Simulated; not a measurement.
# COFH, r2SCAN: a self-consistent calculation at fixed positions

Program: an electronic-structure code (development build), plane waves with its own PAW datasets. The system is an isolated atom, molecule or cluster in a periodic box.

## Input

Lengths are in Å, energies in eV and positions fractional. Keys for the starting density, mixing and convergence are left out.

```yaml
crystal:
  lattice:
    - [10.317012, 0.0, 0.0]
    - [0.0, 9.202928, 0.0]
    - [0.0, 0.0, 9.766659]
  atoms:
    - { symbol: C, position: [0.554604341, 0.49062188, 0.511473392], spin: 2.0 }
    - { symbol: O, position: [0.429864386, 0.487013118, 0.48862876] }
    - { symbol: F, position: [0.616913462, 0.535807382, 0.416900281] }
    - { symbol: H, position: [0.383086538, 0.464192618, 0.583099719] }
kpoints:
  mp_grid: { grid: [1, 1, 1], shift: [0.0, 0.0, 0.0] }
magnetization:
  spin_polarized: true
scf:
  occupations: { method: gaussian, width: 0.0677 }
hamiltonian:
  pseudopotentials: { kind: paw }
  xc: r2scan
basis:
  ecutwfc: 500
```

## Result

- Free energy: -1641.8327 eV per cell, -410.4582 eV per atom (its zero depends on the PAW datasets)
- Energy extrapolated to zero smearing: -1641.8327 eV per cell
- Valence electrons: 18
- k-points at the start of the run: 1
- Spin: collinear, with every site's spin moment under 0.01 μB

Electrons near each atom are the smooth valence density's integral over a sphere (radii in Å: C 1.06, O 0.95, F 0.96, H 0.66). The spheres may overlap, only waves up to 11 Å⁻¹ are summed, and the values aren't ionic charges.

| Atom | Electrons |
|---|---|
| C 1 | 5.50 |
| O 2 | 5.99 |
| F 3 | 7.01 |
| H 4 | 0.82 |

Long-wave Fourier components of the smooth valence density, as its integral over the cell times exp(-iG·r), in electrons:

| h k l | d, Å | Re | Im |
|---|---|---|---|
| 1 0 0 | 10.317 | -14.6 | 2.91 |
| 0 0 1 | 9.767 | -16.3 | -3.10 |
| 0 1 0 | 9.203 | -17.0 | 0.62 |
| 1 0 1 | 7.093 | 15.3 | 0.00 |
| 1 0 -1 | 7.093 | 11.2 | -4.47 |
| 1 1 0 | 6.868 | 12.7 | -3.03 |
| 1 -1 0 | 6.868 | 15.0 | -2.37 |
| 0 1 1 | 6.698 | 16.2 | 2.52 |
| 0 1 -1 | 6.698 | 14.6 | -3.39 |
| 1 1 1 | 5.618 | -14.1 | 0.63 |
| 1 1 -1 | 5.618 | -9.04 | 3.92 |
| 1 -1 1 | 5.618 | -14.9 | -0.75 |
| 1 -1 -1 | 5.618 | -12.3 | 4.49 |
| 2 0 0 | 5.159 | 6.63 | -3.60 |

This state isn't known to be the ground state.
